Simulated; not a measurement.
# Al2C6, PBE: a self-consistent calculation at fixed positions

Program: an electronic-structure code (development build), plane waves with its own PAW datasets. The cell is a known structure type with other elements put in, then strained and with its atoms displaced. It was generated, and needn't be a real material.

## Input

Lengths are in Å, energies in eV and positions fractional. Keys for the starting density, mixing and convergence are left out.

```yaml
crystal:
  lattice:
    - [4.764029, -0.008944, 0.111434]
    - [-2.38976, 4.175771, -0.088985]
    - [0.086245, -0.029732, 3.711368]
  atoms:
    - { symbol: Al, position: [0.318877, 0.681504, 0.22549] }
    - { symbol: Al, position: [0.609131, 0.241739, 0.787614] }
    - { symbol: C, position: [0.755156, 0.608147, 0.276626] }
    - { symbol: C, position: [0.089156, 0.752383, 0.735121] }
    - { symbol: C, position: [0.316069, 0.122519, 0.250455] }
    - { symbol: C, position: [0.148449, 0.334477, 0.750639] }
    - { symbol: C, position: [0.820395, 0.167073, 0.240792] }
    - { symbol: C, position: [0.668603, 0.857083, 0.677717] }
kpoints:
  mp_grid: { grid: [4, 4, 5], shift: [0.0, 0.5, 0.0] }
magnetization:
  spin_polarized: false
scf:
  occupations: { method: methfessel_paxton, width: 0.1773 }
  lower_state_search: "off"
hamiltonian:
  pseudopotentials: { kind: paw }
  xc: pbe
basis:
  ecutwfc: 420
```

## Result

- Free energy: -2558.2800 eV per cell, -319.7850 eV per atom (its zero depends on the PAW datasets)
- Energy extrapolated to zero smearing: -2558.2781 eV per cell
- Valence electrons: 30
- k-points at the start of the run: 40
- Spin: not polarised

Electrons near each atom are the smooth valence density's integral over a sphere (radii in Å: Al 1.40, C 1.06). The spheres may overlap, only waves up to 11 Å⁻¹ are summed, and the values aren't ionic charges.

| Atom | Electrons |
|---|---|
| Al 1 | 2.52 |
| Al 2 | 2.73 |
| C 3 | 3.35 |
| C 4 | 3.37 |
| C 5 | 3.44 |
| C 6 | 3.33 |
| C 7 | 3.42 |
| C 8 | 3.45 |

Long-wave Fourier components of the smooth valence density, as its integral over the cell times exp(-iG·r), in electrons:

| h k l | d, Å | Re | Im |
|---|---|---|---|
| 0 1 0 | 4.171 | 1.32 | -0.17 |
| 1 -1 0 | 4.140 | 0.21 | 0.23 |
| 1 0 0 | 4.129 | 1.50 | 1.16 |
| 0 0 1 | 3.708 | -1.28 | -0.27 |
| 1 -1 1 | 2.831 | -3.95 | -0.69 |
| 1 0 1 | 2.804 | 2.90 | 0.96 |
| 0 1 -1 | 2.793 | 2.87 | -0.64 |
| 0 1 1 | 2.750 | -3.34 | -1.84 |
| 1 0 -1 | 2.715 | -2.39 | -2.57 |
| 1 -1 -1 | 2.698 | 2.77 | 0.00 |
| 1 -2 0 | 2.404 | -3.20 | 0.58 |
| 1 1 0 | 2.398 | -3.29 | -0.24 |
| 2 -1 0 | 2.380 | -3.37 | 0.13 |
| 0 2 0 | 2.085 | -2.21 | -1.10 |

This state isn't known to be the ground state.
